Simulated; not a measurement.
# Er8In2Ge8Ni3Rh, a composed functional: a self-consistent calculation at fixed positions

Program: an electronic-structure code (development build), plane waves with its own PAW datasets. The cell is a crystal's, with a point defect. It was generated, and needn't be a real material.

## Input

Lengths are in Å, energies in eV and positions fractional. Keys for the starting density, mixing and convergence are left out.

```yaml
crystal:
  lattice:
    - [-2.206309, 4.268502, 6.972267]
    - [7.9813, -2.202754, 0.15266]
    - [2.106336, 4.176969, -6.94764]
  atoms:
    - { symbol: Er, position: [0.010877, 0.817298, 0.393354] }
    - { symbol: Er, position: [0.497295, 0.804109, 0.891283] }
    - { symbol: Er, position: [0.495487, 0.18736, 0.106204] }
    - { symbol: Er, position: [0.991896, 0.187808, 0.602401] }
    - { symbol: Er, position: [0.19714, 0.684926, 0.142922] }
    - { symbol: Er, position: [0.708514, 0.678952, 0.638583] }
    - { symbol: Er, position: [0.305658, 0.319645, 0.361025] }
    - { symbol: Er, position: [0.797888, 0.305858, 0.858774] }
    - { symbol: In, position: [0.013751, 0.997364, 0.001034] }
    - { symbol: In, position: [0.482427, 0.004803, 0.495053] }
    - { symbol: Ge, position: [0.232603, 0.412701, 0.972801] }
    - { symbol: Ge, position: [0.736246, 0.415339, 0.466338] }
    - { symbol: Ge, position: [0.263336, 0.605217, 0.532467] }
    - { symbol: Ge, position: [0.768154, 0.599996, 0.026997] }
    - { symbol: Ge, position: [0.362903, 0.12772, 0.698419] }
    - { symbol: Ge, position: [0.866108, 0.130497, 0.202766] }
    - { symbol: Ge, position: [0.140212, 0.873984, 0.800314] }
    - { symbol: Ge, position: [0.633387, 0.867257, 0.297245] }
    - { symbol: Ni, position: [0.418773, 0.428329, 0.785746] }
    - { symbol: Rh, position: [0.931531, 0.435959, 0.287975] }
    - { symbol: Ni, position: [0.075132, 0.556534, 0.717108] }
    - { symbol: Ni, position: [0.569055, 0.566539, 0.209295] }
kpoints:
  mp_grid: { grid: [3, 3, 3], shift: [0.5, 0.0, 0.0] }
magnetization:
  spin_polarized: false
scf:
  occupations: { method: gaussian, width: 0.0605 }
  lower_state_search: "off"
hamiltonian:
  pseudopotentials: { kind: paw }
  xc: { exchange: slater, correlation: pbe }
basis:
  ecutwfc: 420
```

## Result

- Free energy: -161977.4154 eV per cell, -7362.6098 eV per atom (its zero depends on the PAW datasets)
- Energy extrapolated to zero smearing: -161977.1319 eV per cell
- Valence electrons: 385
- k-points at the start of the run: 14
- Spin: not polarised

Electrons near each atom are the smooth valence density's integral over a sphere (radii in Å: Er 1.40, In 1.40, Ge 1.40, Ni 1.38, Rh 1.40). The spheres may overlap, only waves up to 11 Å⁻¹ are summed, and the values aren't ionic charges.

| Atom | Electrons |
|---|---|
| Er 1 | 19.99 |
| Er 2 | 19.97 |
| Er 3 | 19.98 |
| Er 4 | 19.98 |
| Er 5 | 20.00 |
| Er 6 | 19.98 |
| Er 7 | 19.98 |
| Er 8 | 19.98 |
| In 9 | 11.40 |
| In 10 | 11.43 |
| Ge 11 | 13.04 |
| Ge 12 | 13.04 |
| Ge 13 | 13.07 |
| Ge 14 | 13.00 |
| Ge 15 | 13.02 |
| Ge 16 | 13.01 |
| Ge 17 | 12.99 |
| Ge 18 | 12.95 |
| Ni 19 | 17.55 |
| Rh 20 | 16.31 |
| Ni 21 | 17.62 |
| Ni 22 | 17.62 |

Long-wave Fourier components of the smooth valence density, as its integral over the cell times exp(-iG·r), in electrons:

| h k l | d, Å | Re | Im |
|---|---|---|---|
| 0 1 0 | 7.646 | -47.3 | 1.05 |
| 0 0 1 | 7.222 | -0.08 | 0.60 |
| 1 0 -1 | 7.002 | -38.0 | -2.09 |
| 1 0 0 | 6.814 | -0.16 | -5.75 |
| 1 -1 0 | 6.417 | 0.11 | -2.07 |
| 1 -1 -1 | 6.067 | -8.22 | 4.88 |
| 0 1 -1 | 5.568 | -2.85 | 2.70 |
| 0 1 1 | 4.981 | 1.53 | -1.39 |
| 1 1 -1 | 4.572 | -1.29 | 3.60 |
| 1 1 0 | 4.343 | 3.40 | 0.61 |
| 2 -1 -1 | 4.184 | -0.18 | -7.83 |
| 1 0 -2 | 4.167 | 0.83 | 2.07 |
| 1 -1 1 | 4.091 | -12.8 | -0.46 |
| 1 0 1 | 4.048 | -6.03 | 2.33 |

This state isn't known to be the ground state.
